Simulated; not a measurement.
# KH, PBE: a self-consistent calculation at fixed positions

Program: an electronic-structure code (development build), plane waves with its own PAW datasets. The cell is a known structure type with other elements put in, then strained and with its atoms displaced. It was generated, and needn't be a real material.

## Input

Lengths are in Å, energies in eV and positions fractional. Keys for the starting density, mixing and convergence are left out.

```yaml
crystal:
  lattice:
    - [-0.038077, 2.954111, 2.883504]
    - [2.777991, -0.002577, 2.848004]
    - [2.773152, 2.913772, 0.002262]
  atoms:
    - { symbol: K, position: [0.987565, 0.017615, 0.988025], spin: 0.5 }
    - { symbol: H, position: [0.524333, 0.510294, 0.496417], spin: 0.5 }
kpoints:
  mp_grid: { grid: [5, 6, 6], shift: [0.5, 0.0, 0.5] }
magnetization:
  spin_polarized: true
scf:
  occupations: { method: fermi_dirac, width: 0.0281 }
hamiltonian:
  pseudopotentials: { kind: paw }
  xc: pbe
basis:
  ecutwfc: 420
total_charge: 1.0
```

## Result

- Free energy: -1555.4879 eV per cell, -777.7440 eV per atom (its zero depends on the PAW datasets)
- Energy extrapolated to zero smearing: -1555.4879 eV per cell
- Valence electrons: 9
- k-points at the start of the run: 90
- Spin: collinear
- Total spin moment of the cell: about 1.0 μB

Electrons near each atom are the smooth valence density's integral over a sphere (radii in Å: K 1.40, H 0.66). The spheres may overlap, only waves up to 11 Å⁻¹ are summed, and the values aren't ionic charges. The spin moments are the program's own, from other spheres that don't overlap.

| Atom | Electrons | Spin moment, μB |
|---|---|---|
| K 1 | 7.73 | 0.03 |
| H 2 | 0.44 | 0.83 |

Long-wave Fourier components of the smooth valence density, as its integral over the cell times exp(-iG·r), in electrons:

| h k l | d, Å | Re | Im |
|---|---|---|---|
| 1 0 0 | 3.350 | 4.91 | 0.53 |
| 0 1 0 | 3.295 | 4.83 | -0.57 |
| 1 1 1 | 3.290 | 4.86 | 0.36 |
| 0 0 1 | 3.289 | 4.84 | 0.40 |
| 1 0 1 | 2.935 | 5.47 | 0.69 |
| 1 1 0 | 2.864 | 5.39 | -0.28 |
| 0 1 1 | 2.794 | 5.27 | -0.19 |
| 2 1 1 | 2.063 | 3.42 | 0.25 |
| 1 -1 0 | 2.039 | 3.33 | 0.54 |
| 0 1 -1 | 2.037 | 3.33 | -0.59 |
| 1 0 -1 | 2.012 | 3.30 | -0.05 |
| 1 1 2 | 2.009 | 3.27 | 0.29 |
| 1 2 1 | 1.989 | 3.21 | -0.28 |
| 2 0 1 | 1.773 | 1.93 | 0.59 |

This state isn't known to be the ground state.
